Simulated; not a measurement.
# Rb2KF6V, PBE: a self-consistent calculation at fixed positions

Program: an electronic-structure code (development build), plane waves with its own PAW datasets. The cell is strained, with displaced atoms. It was generated, and needn't be a real material.

## Input

Lengths are in Å, energies in eV and positions fractional. Keys for the starting density, mixing and convergence are left out.

```yaml
crystal:
  lattice:
    - [0.009362, 4.429322, 4.464933]
    - [4.461379, 0.012003, 4.462292]
    - [4.474027, 4.43933, -0.000645]
  atoms:
    - { symbol: Rb, position: [0.256853, 0.256192, 0.244447] }
    - { symbol: Rb, position: [0.746426, 0.75724, 0.753382] }
    - { symbol: K, position: [0.49821, 0.499576, 0.500505] }
    - { symbol: F, position: [0.780946, 0.2222, 0.214979] }
    - { symbol: F, position: [0.225127, 0.774924, 0.224057] }
    - { symbol: F, position: [0.218289, 0.779909, 0.774682] }
    - { symbol: F, position: [0.772509, 0.226391, 0.78675] }
    - { symbol: F, position: [0.218831, 0.234052, 0.784183] }
    - { symbol: F, position: [0.773359, 0.782609, 0.227901] }
    - { symbol: V, position: [0.007093, 0.993891, 0.996694] }
kpoints:
  mp_grid: { grid: [4, 4, 4], shift: [0.0, 0.0, 0.0] }
magnetization:
  spin_polarized: false
scf:
  occupations: { method: fermi_dirac }
  lower_state_search: "off"
hamiltonian:
  pseudopotentials: { kind: paw }
  xc: pbe
basis:
  ecutwfc: 420
```

## Result

- Free energy: -15846.3117 eV per cell, -1584.6312 eV per atom (its zero depends on the PAW datasets)
- Energy extrapolated to zero smearing: -15846.1228 eV per cell
- Valence electrons: 82
- k-points at the start of the run: 36
- Spin: not polarised

Electrons near each atom are the smooth valence density's integral over a sphere (radii in Å: Rb 1.40, K 1.40, F 0.96, V 1.40). The spheres may overlap, only waves up to 11 Å⁻¹ are summed, and the values aren't ionic charges.

| Atom | Electrons |
|---|---|
| Rb 1 | 7.44 |
| Rb 2 | 7.44 |
| K 3 | 7.96 |
| F 4 | 6.70 |
| F 5 | 6.71 |
| F 6 | 6.71 |
| F 7 | 6.71 |
| F 8 | 6.70 |
| F 9 | 6.70 |
| V 10 | 12.68 |

Long-wave Fourier components of the smooth valence density, as its integral over the cell times exp(-iG·r), in electrons:

| h k l | d, Å | Re | Im |
|---|---|---|---|
| 0 0 1 | 5.149 | 11.3 | 0.14 |
| 1 1 1 | 5.148 | 10.3 | -0.08 |
| 1 0 0 | 5.134 | 9.88 | -0.45 |
| 0 1 0 | 5.130 | 9.95 | 0.23 |
| 1 1 0 | 4.464 | 18.1 | 0.99 |
| 0 1 1 | 4.463 | 18.3 | -0.94 |
| 1 0 1 | 4.428 | 18.2 | 0.45 |
| 1 0 -1 | 3.157 | 12.8 | -0.51 |
| 1 2 1 | 3.155 | 12.5 | 0.40 |
| 1 1 2 | 3.151 | 12.9 | -1.15 |
| 2 1 1 | 3.144 | 12.5 | 0.41 |
| 0 1 -1 | 3.143 | 12.5 | -0.86 |
| 1 -1 0 | 3.136 | 12.5 | 0.28 |
| 0 1 2 | 2.693 | 1.63 | -0.11 |

This state isn't known to be the ground state.
